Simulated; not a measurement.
# TlS2Ni2, PBE with spin-orbit coupling: a self-consistent calculation at fixed positions

Program: an electronic-structure code (development build), plane waves with its own PAW datasets. The cell is a known structure type with other elements put in, at an estimated volume. It was generated, and needn't be a real material.

## Input

Lengths are in Å, energies in eV and positions fractional. Keys for the starting density, mixing and convergence are left out.

```yaml
crystal:
  lattice:
    - [0.0, 3.70233696, 0.0]
    - [3.70233696, 0.0, 0.0]
    - [1.85116798, 1.85116798, -6.493681]
  atoms:
    - { symbol: Tl, position: [0.0, 0.0, 0.0] }
    - { symbol: S, position: [0.3537, 0.3537, 0.2926] }
    - { symbol: S, position: [0.6463, 0.6463, 0.7074] }
    - { symbol: Ni, position: [0.75, 0.25, 0.5], spin: 2, spin_axis: [0.26439, 0.26439, -0.92746] }
    - { symbol: Ni, position: [0.25, 0.75, 0.5], spin: -2, spin_axis: [0.26439, 0.26439, -0.92746] }
kpoints:
  mp_grid: { grid: [5, 5, 3], shift: [0.0, 0.0, 0.0] }
magnetization:
  noncollinear: true
  spin_orbit: true
scf:
  occupations: { method: cold, width: 0.0196 }
hamiltonian:
  pseudopotentials: { kind: paw_fr }
  xc: pbe
basis:
  ecutwfc: 420
```

## Result

- Free energy: -24965.5941 eV per cell, -4993.1188 eV per atom (its zero depends on the PAW datasets)
- Energy extrapolated to zero smearing: -24965.5941 eV per cell
- Valence electrons: 61
- k-points at the start of the run: 45
- Spin: spinor wavefunctions, with every site's spin moment under 0.01 μB

Electrons near each atom are the smooth valence density's integral over a sphere (radii in Å: Tl 1.40, S 1.32, Ni 1.38). The spheres may overlap, only waves up to 11 Å⁻¹ are summed, and the values aren't ionic charges.

| Atom | Electrons |
|---|---|
| Tl 1 | 11.22 |
| S 2 | 5.45 |
| S 3 | 5.45 |
| Ni 4 | 17.95 |
| Ni 5 | 17.95 |

Long-wave Fourier components of the smooth valence density, as its integral over the cell times exp(-iG·r), in electrons:

| h k l | d, Å | Re | Im |
|---|---|---|---|
| 0 0 1 | 6.494 | -25.2 | 0.00 |
| 0 1 0 | 3.561 | 4.06 | 0.00 |
| 1 0 0 | 3.561 | 4.06 | 0.00 |
| 0 1 1 | 3.561 | 4.06 | 0.00 |
| 1 0 1 | 3.561 | 4.06 | 0.00 |
| 0 0 2 | 3.247 | 30.6 | 0.00 |
| 0 1 -1 | 2.814 | 10.6 | 0.00 |
| 1 0 -1 | 2.814 | 10.6 | 0.00 |
| 0 1 2 | 2.814 | 10.6 | 0.00 |
| 1 0 2 | 2.814 | 10.6 | 0.00 |
| 1 -1 0 | 2.618 | -15.5 | 0.00 |
| 1 1 1 | 2.618 | -15.5 | 0.00 |
| 1 1 0 | 2.428 | 28.6 | 0.00 |
| 1 -1 1 | 2.428 | 28.6 | 0.00 |

This state isn't known to be the ground state.
